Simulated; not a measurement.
# P4U2, r2SCAN: a self-consistent calculation at fixed positions

Program: an electronic-structure code (development build), plane waves with its own PAW datasets. The cell matches entry 9008338 of the Crystallography Open Database, at 1.002 times its volume per atom.

## Input

Lengths are in Å, energies in eV and positions fractional. Keys for the starting density, mixing and convergence are left out.

```yaml
crystal:
  lattice:
    - [3.812599, 0.0, 0.0]
    - [0.0, 3.812599, 0.0]
    - [0.0, 0.0, 7.769296]
  atoms:
    - { symbol: P, position: [0.0, 0.0, 0.0] }
    - { symbol: P, position: [0.5, 0.5, 0.0] }
    - { symbol: P, position: [0.5, 0.0, 0.635] }
    - { symbol: P, position: [0.0, 0.5, 0.365] }
    - { symbol: U, position: [0.5, 0.0, 0.28] }
    - { symbol: U, position: [0.0, 0.5, 0.72] }
kpoints:
  mp_grid: { grid: [5, 5, 3], shift: [0.5, 0.5, 0.0] }
magnetization:
  spin_polarized: false
scf:
  occupations: { method: fermi_dirac }
  lower_state_search: standard
hamiltonian:
  pseudopotentials: { kind: paw }
  xc: r2scan
basis:
  ecutwfc: 500
```

## Result

- Free energy: -31240.0376 eV per cell, -5206.6729 eV per atom (its zero depends on the PAW datasets)
- Energy extrapolated to zero smearing: -31239.8529 eV per cell
- Valence electrons: 48
- k-points at the start of the run: 12
- Spin: not polarised

Electrons near each atom are the smooth valence density's integral over a sphere (radii in Å: P 1.39, U 1.40). The spheres may overlap, only waves up to 11 Å⁻¹ are summed, and the values aren't ionic charges.

| Atom | Electrons |
|---|---|
| P 1 | 4.56 |
| P 2 | 4.56 |
| P 3 | 4.78 |
| P 4 | 4.78 |
| U 5 | 10.94 |
| U 6 | 10.94 |

Long-wave Fourier components of the smooth valence density, as the integral over the cell of the density times exp(-iG·r), in electrons:

| h k l | d, Å | Re | Im |
|---|---|---|---|
| 0 0 1 | 7.769 | -1.62 | 0.00 |
| 0 0 2 | 3.885 | -9.69 | 0.00 |
| 0 1 1 | 3.423 | 0.00 | -9.45 |
| 0 1 -1 | 3.423 | 0.00 | 9.45 |
| 1 0 1 | 3.423 | 0.00 | 9.45 |
| 1 0 -1 | 3.423 | 0.00 | -9.45 |
| 0 1 2 | 2.721 | 0.00 | 0.40 |
| 0 1 -2 | 2.721 | 0.00 | -0.40 |
| 1 0 2 | 2.721 | 0.00 | -0.40 |
| 1 0 -2 | 2.721 | 0.00 | 0.40 |
| 1 1 0 | 2.696 | -8.79 | 0.00 |
| 1 -1 0 | 2.696 | -8.79 | 0.00 |
| 0 0 3 | 2.590 | 8.55 | 0.00 |
| 1 1 1 | 2.547 | 5.27 | 0.00 |

This state isn't known to be the ground state.
